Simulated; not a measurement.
# Al15N16, r2SCAN: a self-consistent calculation at fixed positions

Program: an electronic-structure code (development build), plane waves with its own PAW datasets. The cell is a crystal's, with a point defect. It was generated, and needn't be a real material.

## Input

Lengths are in Å, energies in eV and positions fractional. Keys for the starting density, mixing and convergence are left out.

```yaml
crystal:
  lattice:
    - [6.2603351, 0.0, 0.0]
    - [-3.13016755, 5.42160924, 0.0]
    - [0.0, 0.0, 10.11044119]
  atoms:
    - { symbol: Al, position: [0.166666667, 0.833333333, 0.5] }
    - { symbol: Al, position: [0.166666667, 0.333333333, 0.0] }
    - { symbol: Al, position: [0.166666667, 0.333333333, 0.5] }
    - { symbol: Al, position: [0.666666667, 0.833333333, 0.0] }
    - { symbol: Al, position: [0.666666667, 0.833333333, 0.5] }
    - { symbol: Al, position: [0.666666667, 0.333333333, 0.0] }
    - { symbol: Al, position: [0.666666667, 0.333333333, 0.5] }
    - { symbol: Al, position: [0.333333333, 0.666666667, 0.25] }
    - { symbol: Al, position: [0.333333333, 0.666666667, 0.75] }
    - { symbol: Al, position: [0.333333333, 0.166666667, 0.25] }
    - { symbol: Al, position: [0.333333333, 0.166666667, 0.75] }
    - { symbol: Al, position: [0.833333333, 0.666666667, 0.25] }
    - { symbol: Al, position: [0.833333333, 0.666666667, 0.75] }
    - { symbol: Al, position: [0.833333333, 0.166666667, 0.25] }
    - { symbol: Al, position: [0.833333333, 0.166666667, 0.75] }
    - { symbol: "N", position: [0.166666667, 0.833333333, 0.199919577], spin: 0.25 }
    - { symbol: "N", position: [0.166666667, 0.833333333, 0.6895] }
    - { symbol: "N", position: [0.166666667, 0.333333333, 0.1895] }
    - { symbol: "N", position: [0.166666667, 0.333333333, 0.6895] }
    - { symbol: "N", position: [0.666666667, 0.833333333, 0.1895] }
    - { symbol: "N", position: [0.666666667, 0.833333333, 0.6895] }
    - { symbol: "N", position: [0.666666667, 0.333333333, 0.1895] }
    - { symbol: "N", position: [0.666666667, 0.333333333, 0.6895] }
    - { symbol: "N", position: [0.333333333, 0.666666667, 0.4395] }
    - { symbol: "N", position: [0.342535923, 0.657464077, 0.93615946], spin: 0.25 }
    - { symbol: "N", position: [0.333333333, 0.166666667, 0.4395] }
    - { symbol: "N", position: [0.342535923, 0.185071846, 0.93615946], spin: 0.25 }
    - { symbol: "N", position: [0.833333333, 0.666666667, 0.4395] }
    - { symbol: "N", position: [0.814928154, 0.657464077, 0.93615946], spin: 0.25 }
    - { symbol: "N", position: [0.833333333, 0.166666667, 0.4395] }
    - { symbol: "N", position: [0.833333333, 0.166666667, 0.9395] }
kpoints:
  mp_grid: { grid: [4, 4, 2], shift: [0.0, 0.0, 0.0] }
magnetization:
  spin_polarized: true
scf:
  occupations: { method: fermi_dirac }
hamiltonian:
  pseudopotentials: { kind: paw }
  xc: r2scan
basis:
  ecutwfc: 500
total_charge: -2
```

## Result

- Free energy: -14290.9217 eV per cell, -460.9975 eV per atom (its zero depends on the PAW datasets)
- Energy extrapolated to zero smearing: -14290.8885 eV per cell
- Valence electrons: 127
- k-points at the start of the run: 8
- Spin: collinear
- Total spin moment of the cell: about 1.0 μB

Electrons near each atom are the smooth valence density's integral over a sphere (radii in Å: Al 1.40, N 1.02). The spheres may overlap, only waves up to 11 Å⁻¹ are summed, and the values aren't ionic charges. The spin moments are the program's own, from other spheres that don't overlap.

| Atom | Electrons | Spin moment, μB |
|---|---|---|
| Al 1 | 3.34 | 0.00 |
| Al 2 | 3.44 | 0.00 |
| Al 3 | 3.36 | 0.00 |
| Al 4 | 3.44 | 0.00 |
| Al 5 | 3.36 | 0.00 |
| Al 6 | 3.44 | 0.00 |
| Al 7 | 3.36 | 0.00 |
| Al 8 | 3.40 | 0.00 |
| Al 9 | 3.38 | 0.00 |
| Al 10 | 3.40 | 0.00 |
| Al 11 | 3.38 | 0.00 |
| Al 12 | 3.40 | 0.00 |
| Al 13 | 3.38 | 0.00 |
| Al 14 | 3.34 | 0.00 |
| Al 15 | 3.33 | 0.00 |
| N 16 | 5.08 | 0.01 |
| N 17 | 5.20 | 0.00 |
| N 18 | 5.20 | 0.00 |
| N 19 | 5.21 | 0.00 |
| N 20 | 5.20 | 0.00 |
| N 21 | 5.21 | 0.00 |
| N 22 | 5.20 | 0.00 |
| N 23 | 5.21 | 0.00 |
| N 24 | 5.21 | 0.00 |
| N 25 | 5.04 | 0.26 |
| N 26 | 5.21 | 0.00 |
| N 27 | 5.04 | 0.26 |
| N 28 | 5.21 | 0.00 |
| N 29 | 5.04 | 0.26 |
| N 30 | 5.21 | 0.00 |
| N 31 | 5.20 | 0.00 |

Long-wave Fourier components of the smooth valence density, as its integral over the cell times exp(-iG·r), in electrons:

| h k l | d, Å | Re | Im |
|---|---|---|---|
| 0 0 1 | 10.110 | -2.69 | 0.15 |
| 0 1 0 | 5.422 | -1.75 | -1.74 |
| 1 0 0 | 5.422 | -1.75 | 1.74 |
| 1 -1 0 | 5.422 | 1.75 | 1.74 |
| 0 0 2 | 5.055 | -2.25 | 0.97 |
| 0 1 1 | 4.778 | -1.35 | -2.43 |
| 0 1 -1 | 4.778 | -1.98 | -1.31 |
| 1 0 1 | 4.778 | -1.98 | 1.31 |
| 1 0 -1 | 4.778 | -1.35 | 2.43 |
| 1 -1 1 | 4.778 | 1.35 | 2.43 |
| 1 -1 -1 | 4.778 | 1.98 | 1.31 |
| 0 1 2 | 3.697 | -1.30 | -2.02 |
| 0 1 -2 | 3.697 | -1.05 | -0.97 |
| 1 0 2 | 3.697 | -1.05 | 0.97 |

This state isn't known to be the ground state.
